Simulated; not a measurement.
# Re2S4, r2SCAN: a self-consistent calculation at fixed positions

Program: an electronic-structure code (development build), plane waves with its own PAW datasets. The cell is a known structure type with other elements put in, at an estimated volume. It was generated, and needn't be a real material.

## Input

Lengths are in Å, energies in eV and positions fractional. Keys for the starting density, mixing and convergence are left out.

```yaml
crystal:
  lattice:
    - [0.0, 3.660615, 3.660615]
    - [3.660615, 0.0, 3.660615]
    - [3.660615, 3.660615, 0.0]
  atoms:
    - { symbol: Re, position: [0.0, 0.0, 0.0] }
    - { symbol: Re, position: [0.25, 0.25, 0.25] }
    - { symbol: S, position: [0.625, 0.625, 0.625] }
    - { symbol: S, position: [0.125, 0.625, 0.625] }
    - { symbol: S, position: [0.625, 0.625, 0.125] }
    - { symbol: S, position: [0.625, 0.125, 0.625] }
kpoints:
  mp_grid: { grid: [4, 4, 4], shift: [0.0, 0.0, 0.0] }
magnetization:
  spin_polarized: false
scf:
  occupations: { method: fermi_dirac }
  lower_state_search: "off"
hamiltonian:
  pseudopotentials: { kind: paw }
  xc: r2scan
basis:
  ecutwfc: 500
```

## Result

- Free energy: -25371.9911 eV per cell, -4228.6652 eV per atom (its zero depends on the PAW datasets)
- Energy extrapolated to zero smearing: -25371.8518 eV per cell
- Valence electrons: 54
- k-points at the start of the run: 8
- Spin: not polarised

Electrons near each atom are the smooth valence density's integral over a sphere (radii in Å: Re 1.40, S 1.32). The spheres may overlap, only waves up to 11 Å⁻¹ are summed, and the values aren't ionic charges.

| Atom | Electrons |
|---|---|
| Re 1 | 13.10 |
| Re 2 | 13.10 |
| S 3 | 5.23 |
| S 4 | 5.23 |
| S 5 | 5.23 |
| S 6 | 5.23 |

Long-wave Fourier components of the smooth valence density, as its integral over the cell times exp(-iG·r), in electrons:

| h k l | d, Å | Re | Im |
|---|---|---|---|
| 1 1 1 | 4.227 | 5.35 | 5.35 |
| 0 0 1 | 4.227 | 5.35 | -5.35 |
| 0 1 0 | 4.227 | 5.35 | -5.35 |
| 1 0 0 | 4.227 | 5.35 | -5.35 |
| 0 1 -1 | 2.588 | 13.7 | 0.00 |
| 1 0 -1 | 2.588 | 13.7 | 0.00 |
| 1 1 2 | 2.588 | 13.7 | 0.00 |
| 1 2 1 | 2.588 | 13.7 | 0.00 |
| 1 -1 0 | 2.588 | 13.7 | 0.00 |
| 2 1 1 | 2.588 | 13.7 | 0.00 |
| 0 2 1 | 2.207 | 7.04 | 7.04 |
| 1 2 2 | 2.207 | 7.04 | -7.04 |
| 2 0 1 | 2.207 | 7.04 | 7.04 |
| 2 1 2 | 2.207 | 7.04 | -7.04 |

This state isn't known to be the ground state.
